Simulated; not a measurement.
# Sb4Zr4Pd4, PBE: a self-consistent calculation at fixed positions

Program: an electronic-structure code (development build), plane waves with its own PAW datasets. The cell is disordered. It was generated, and needn't be a real material.

## Input

Lengths are in Å, energies in eV and positions fractional. Keys for the starting density, mixing and convergence are left out.

```yaml
crystal:
  lattice:
    - [6.485977, -0.984319, -0.330985]
    - [0.055366, 6.684146, 0.449784]
    - [1.334063, 0.56462, 6.013442]
  atoms:
    - { symbol: Sb, position: [0.528802, 0.589995, 0.508698] }
    - { symbol: Sb, position: [0.825001, 0.888527, 0.558046] }
    - { symbol: Sb, position: [0.201492, 0.111001, 0.593209] }
    - { symbol: Sb, position: [0.541709, 0.121172, 0.290276] }
    - { symbol: Zr, position: [0.236507, 0.712178, 0.845765] }
    - { symbol: Zr, position: [0.860961, 0.480218, 0.212848] }
    - { symbol: Zr, position: [0.115354, 0.163492, 0.050362] }
    - { symbol: Zr, position: [0.204335, 0.781964, 0.342822] }
    - { symbol: Pd, position: [0.896706, 0.507291, 0.669232] }
    - { symbol: Pd, position: [0.520807, 0.411405, 0.926194] }
    - { symbol: Pd, position: [0.745618, 0.124154, 0.855271] }
    - { symbol: Pd, position: [0.589639, 0.75578, 0.077571] }
kpoints:
  mp_grid: { grid: [3, 3, 3], shift: [0.5, 0.5, 0.5] }
magnetization:
  spin_polarized: false
scf:
  occupations: { method: fermi_dirac }
  lower_state_search: "off"
hamiltonian:
  pseudopotentials: { kind: paw }
  xc: pbe
basis:
  ecutwfc: 420
```

## Result

- Free energy: -70564.6225 eV per cell, -5880.3852 eV per atom (its zero depends on the PAW datasets)
- Energy extrapolated to zero smearing: -70564.4545 eV per cell
- Valence electrons: 180
- k-points at the start of the run: 14
- Spin: not polarised

Electrons near each atom are the smooth valence density's integral over a sphere (radii in Å: Sb 1.40, Zr 1.40, Pd 1.40). The spheres may overlap, only waves up to 11 Å⁻¹ are summed, and the values aren't ionic charges.

| Atom | Electrons |
|---|---|
| Sb 1 | 13.38 |
| Sb 2 | 13.30 |
| Sb 3 | 13.31 |
| Sb 4 | 13.27 |
| Zr 5 | 9.98 |
| Zr 6 | 10.02 |
| Zr 7 | 9.92 |
| Zr 8 | 10.23 |
| Pd 9 | 17.41 |
| Pd 10 | 17.44 |
| Pd 11 | 17.37 |
| Pd 12 | 17.38 |

Long-wave Fourier components of the smooth valence density, as its integral over the cell times exp(-iG·r), in electrons:

| h k l | d, Å | Re | Im |
|---|---|---|---|
| 0 1 0 | 6.516 | -4.64 | 4.81 |
| 1 0 0 | 6.396 | -15.3 | 23.1 |
| 0 0 1 | 6.011 | 3.57 | 13.6 |
| 1 -1 0 | 5.018 | 3.64 | -5.11 |
| 0 1 1 | 4.889 | 3.30 | -20.6 |
| 1 0 1 | 4.828 | -24.3 | 20.9 |
| 1 1 0 | 4.215 | 8.54 | -12.5 |
| 0 1 -1 | 4.062 | -12.8 | -4.85 |
| 1 0 -1 | 4.038 | -10.2 | -8.08 |
| 1 1 1 | 3.912 | 4.51 | 14.4 |
| 1 -1 -1 | 3.857 | -2.31 | 9.52 |
| 1 -1 1 | 3.847 | -6.47 | 19.6 |
| 0 2 0 | 3.258 | 4.96 | -23.9 |
| 2 0 0 | 3.198 | -0.12 | -13.5 |

This state isn't known to be the ground state.
